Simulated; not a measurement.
# K2Al2F14IrPt, r2SCAN: a self-consistent calculation at fixed positions

Program: an electronic-structure code (development build), plane waves with its own PAW datasets. The cell is a stack of two films. It was generated, and needn't be a real material.

## Input

Lengths are in Å, energies in eV and positions fractional. Keys for the starting density, mixing and convergence are left out.

```yaml
crystal:
  lattice:
    - [5.103897, 0.068803, -0.046896]
    - [-0.072675, -5.244888, -0.052745]
    - [-0.099359, 0.105798, 11.067886]
  atoms:
    - { symbol: K, position: [0.65054, 0.853588, 0.195841] }
    - { symbol: K, position: [0.159066, 0.380884, 0.200549] }
    - { symbol: Al, position: [0.144711, 0.866257, 0.490713] }
    - { symbol: Al, position: [0.646702, 0.368008, 0.477885] }
    - { symbol: F, position: [0.140161, 0.846054, 0.080208] }
    - { symbol: F, position: [0.643626, 0.379306, 0.319531] }
    - { symbol: F, position: [0.142317, 0.866191, 0.322054] }
    - { symbol: F, position: [0.629027, 0.361923, 0.075222] }
    - { symbol: F, position: [0.948108, 0.14978, 0.483548] }
    - { symbol: F, position: [0.446181, 0.064988, 0.482142] }
    - { symbol: F, position: [0.347753, 0.56631, 0.486302] }
    - { symbol: F, position: [0.84583, 0.656288, 0.482764] }
    - { symbol: F, position: [0.84774, 0.271014, 0.969748] }
    - { symbol: F, position: [0.337646, 0.128896, 0.83344] }
    - { symbol: F, position: [0.883659, 0.987373, 0.714576] }
    - { symbol: F, position: [0.02401, 0.418734, 0.728839] }
    - { symbol: F, position: [0.536106, 0.578632, 0.853053] }
    - { symbol: F, position: [0.506033, 0.319035, 0.625722] }
    - { symbol: Ir, position: [0.692791, 0.652192, 0.666026], spin: 1.0 }
    - { symbol: Pt, position: [0.171753, 0.152896, 0.665477] }
kpoints:
  mp_grid: { grid: [4, 4, 2], shift: [0.0, 0.5, 0.5] }
magnetization:
  spin_polarized: true
scf:
  occupations: { method: cold, width: 0.1364 }
hamiltonian:
  pseudopotentials: { kind: paw }
  xc: r2scan
basis:
  ecutwfc: 500
```

## Result

- Free energy: -39983.0459 eV per cell, -1999.1523 eV per atom (its zero depends on the PAW datasets)
- Energy extrapolated to zero smearing: -39983.0311 eV per cell
- Valence electrons: 157
- k-points at the start of the run: 16
- Spin: collinear
- Total spin moment of the cell: about -1.6 μB

Electrons near each atom are the smooth valence density's integral over a sphere (radii in Å: K 1.40, Al 1.40, F 0.96, Ir 1.40, Pt 1.40). The spheres may overlap, only waves up to 11 Å⁻¹ are summed, and the values aren't ionic charges. The spin moments are the program's own, from other spheres that don't overlap.

| Atom | Electrons | Spin moment, μB |
|---|---|---|
| K 1 | 7.79 | 0.00 |
| K 2 | 7.80 | 0.00 |
| Al 3 | 3.71 | -0.02 |
| Al 4 | 4.32 | 0.00 |
| F 5 | 6.57 | -0.31 |
| F 6 | 6.79 | 0.00 |
| F 7 | 6.76 | -0.01 |
| F 8 | 6.55 | -0.17 |
| F 9 | 6.82 | -0.04 |
| F 10 | 6.86 | -0.02 |
| F 11 | 6.83 | 0.00 |
| F 12 | 6.85 | 0.00 |
| F 13 | 6.44 | -0.38 |
| F 14 | 6.58 | -0.27 |
| F 15 | 6.87 | -0.01 |
| F 16 | 6.88 | -0.07 |
| F 17 | 6.53 | -0.04 |
| F 18 | 6.91 | -0.01 |
| Ir 19 | 15.77 | 0.40 |
| Pt 20 | 18.04 | -0.39 |

Long-wave Fourier components of the smooth valence density, as its integral over the cell times exp(-iG·r), in electrons:

| h k l | d, Å | Re | Im |
|---|---|---|---|
| 0 0 1 | 11.065 | -30.1 | 21.8 |
| 0 0 2 | 5.532 | -9.08 | -25.3 |
| 0 1 0 | 5.243 | -4.89 | -15.2 |
| 1 0 0 | 5.102 | 0.13 | 3.83 |
| 0 1 -1 | 4.775 | -13.2 | -1.13 |
| 0 1 1 | 4.702 | 9.40 | -1.96 |
| 1 0 -1 | 4.666 | 0.25 | 1.30 |
| 1 0 1 | 4.601 | -1.74 | 3.41 |
| 0 1 -2 | 3.844 | 1.52 | -1.15 |
| 1 0 -2 | 3.786 | -6.68 | 9.85 |
| 0 1 2 | 3.768 | -3.37 | -2.16 |
| 1 0 2 | 3.716 | -2.07 | -1.88 |
| 1 -1 0 | 3.708 | 27.4 | -16.0 |
| 0 0 3 | 3.688 | 6.79 | -9.89 |

This state isn't known to be the ground state.
